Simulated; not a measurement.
# TbGaCo2, a composed functional: a self-consistent calculation at fixed positions

Program: an electronic-structure code (development build), plane waves with its own PAW datasets. The cell is a known structure type with other elements put in, then strained and with its atoms displaced. It was generated, and needn't be a real material.

## Input

Lengths are in Å, energies in eV and positions fractional. Keys for the starting density, mixing and convergence are left out.

```yaml
crystal:
  lattice:
    - [-0.108971, 3.043648, 3.106214]
    - [3.112063, -0.076719, 3.073962]
    - [3.1699, 3.069233, -0.134556]
  atoms:
    - { symbol: Tb, position: [0.479539, 0.542878, 0.511585] }
    - { symbol: Ga, position: [0.980758, 0.999913, 0.003014] }
    - { symbol: Co, position: [0.212343, 0.209823, 0.29931] }
    - { symbol: Co, position: [0.737601, 0.743598, 0.783239] }
kpoints:
  mp_grid: { grid: [5, 5, 5], shift: [0.0, 0.0, 0.0] }
magnetization:
  spin_polarized: false
scf:
  occupations: { method: fermi_dirac }
  lower_state_search: standard
hamiltonian:
  pseudopotentials: { kind: paw }
  xc: { exchange: r2scan, correlation: pbe }
basis:
  ecutwfc: 500
```

## Result

- Free energy: -24001.2999 eV per cell, -6000.3250 eV per atom (its zero depends on the PAW datasets)
- Energy extrapolated to zero smearing: -24001.2659 eV per cell
- Valence electrons: 66
- k-points at the start of the run: 63
- Spin: not polarised

Electrons near each atom are the smooth valence density's integral over a sphere (radii in Å: Tb 1.40, Ga 1.40, Co 1.39). The spheres may overlap, only waves up to 11 Å⁻¹ are summed, and the values aren't ionic charges.

| Atom | Electrons |
|---|---|
| Tb 1 | 17.14 |
| Ga 2 | 12.13 |
| Co 3 | 16.66 |
| Co 4 | 16.63 |

Long-wave Fourier components of the smooth valence density, as its integral over the cell times exp(-iG·r), in electrons:

| h k l | d, Å | Re | Im |
|---|---|---|---|
| 0 0 1 | 3.717 | -4.64 | 1.14 |
| 1 0 0 | 3.676 | -1.04 | -0.15 |
| 0 1 0 | 3.631 | 0.17 | 3.97 |
| 1 1 1 | 3.513 | -6.54 | 3.60 |
| 0 1 1 | 3.192 | -5.05 | -1.31 |
| 1 1 0 | 3.153 | -3.12 | -8.20 |
| 1 0 1 | 3.093 | -4.50 | 4.24 |
| 1 0 -1 | 2.305 | 35.9 | 11.5 |
| 0 1 -1 | 2.246 | 35.2 | 6.65 |
| 1 -1 0 | 2.241 | 36.5 | 4.50 |
| 1 1 2 | 2.202 | 35.8 | -6.20 |
| 1 2 1 | 2.186 | 34.5 | 0.62 |
| 2 1 1 | 2.172 | 35.2 | 4.92 |
| 1 -1 -1 | 1.949 | -0.24 | -2.53 |

This state isn't known to be the ground state.
